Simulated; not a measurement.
# B2Au4La6, PBE with spin-orbit coupling: a self-consistent calculation at fixed positions

Program: an electronic-structure code (development build), plane waves with its own PAW datasets. The cell is a known structure type with other elements put in, at an estimated volume. It was generated, and needn't be a real material.

## Input

Lengths are in Å, energies in eV and positions fractional. Keys for the starting density, mixing and convergence are left out.

```yaml
crystal:
  lattice:
    - [6.310477, 0.0, 0.0]
    - [0.0, 6.310477, 0.0]
    - [0.0, 0.0, 7.147208]
  atoms:
    - { symbol: B, position: [0.0, 0.0, 0.0] }
    - { symbol: B, position: [0.5, 0.5, 0.5] }
    - { symbol: Au, position: [0.2962, 0.2962, 0.5] }
    - { symbol: Au, position: [0.2038, 0.7962, 0.0] }
    - { symbol: Au, position: [0.7038, 0.7038, 0.5] }
    - { symbol: Au, position: [0.7962, 0.2038, 0.0] }
    - { symbol: La, position: [0.0, 0.5, 0.25] }
    - { symbol: La, position: [0.0, 0.5, 0.75] }
    - { symbol: La, position: [0.5, 0.0, 0.25] }
    - { symbol: La, position: [0.5, 0.0, 0.75] }
    - { symbol: La, position: [0.0, 0.0, 0.5] }
    - { symbol: La, position: [0.5, 0.5, 0.0] }
kpoints:
  mp_grid: { grid: [3, 3, 3], shift: [0.0, 0.0, 0.0] }
magnetization:
  noncollinear: true
  spin_orbit: true
scf:
  occupations: { method: fermi_dirac, width: 0.1029 }
hamiltonian:
  pseudopotentials: { kind: paw_fr }
  xc: pbe
basis:
  ecutwfc: 420
```

## Result

- Free energy: -90586.1544 eV per cell, -7548.8462 eV per atom (its zero depends on the PAW datasets)
- Energy extrapolated to zero smearing: -90585.9564 eV per cell
- Valence electrons: 148
- k-points at the start of the run: 6
- Spin: spinor wavefunctions, with every site's spin moment under 0.01 μB

Electrons near each atom are the smooth valence density's integral over a sphere (radii in Å: B 1.15, Au 1.40, La 1.40). The spheres may overlap, only waves up to 11 Å⁻¹ are summed, and the values aren't ionic charges.

| Atom | Electrons |
|---|---|
| B 1 | 3.59 |
| B 2 | 3.59 |
| Au 3 | 18.53 |
| Au 4 | 18.53 |
| Au 5 | 18.53 |
| Au 6 | 18.53 |
| La 7 | 8.40 |
| La 8 | 8.40 |
| La 9 | 8.40 |
| La 10 | 8.40 |
| La 11 | 8.50 |
| La 12 | 8.50 |

Long-wave Fourier components of the smooth valence density, as its integral over the cell times exp(-iG·r), in electrons:

| h k l | d, Å | Re | Im |
|---|---|---|---|
| 0 1 1 | 4.731 | 8.09 | 0.00 |
| 0 1 -1 | 4.731 | 8.09 | 0.00 |
| 1 0 1 | 4.731 | 8.09 | 0.00 |
| 1 0 -1 | 4.731 | 8.09 | 0.00 |
| 1 1 0 | 4.462 | -4.29 | 0.00 |
| 1 -1 0 | 4.462 | -4.29 | 0.00 |
| 1 1 1 | 3.785 | 50.9 | 0.00 |
| 1 1 -1 | 3.785 | 50.9 | 0.00 |
| 1 -1 1 | 3.785 | -50.9 | 0.00 |
| 1 -1 -1 | 3.785 | -50.9 | 0.00 |
| 0 0 2 | 3.574 | 46.7 | 0.00 |
| 0 2 0 | 3.155 | -11.7 | 0.00 |
| 2 0 0 | 3.155 | -11.7 | 0.00 |
| 1 2 0 | 2.822 | 22.9 | 0.00 |

This state isn't known to be the ground state.
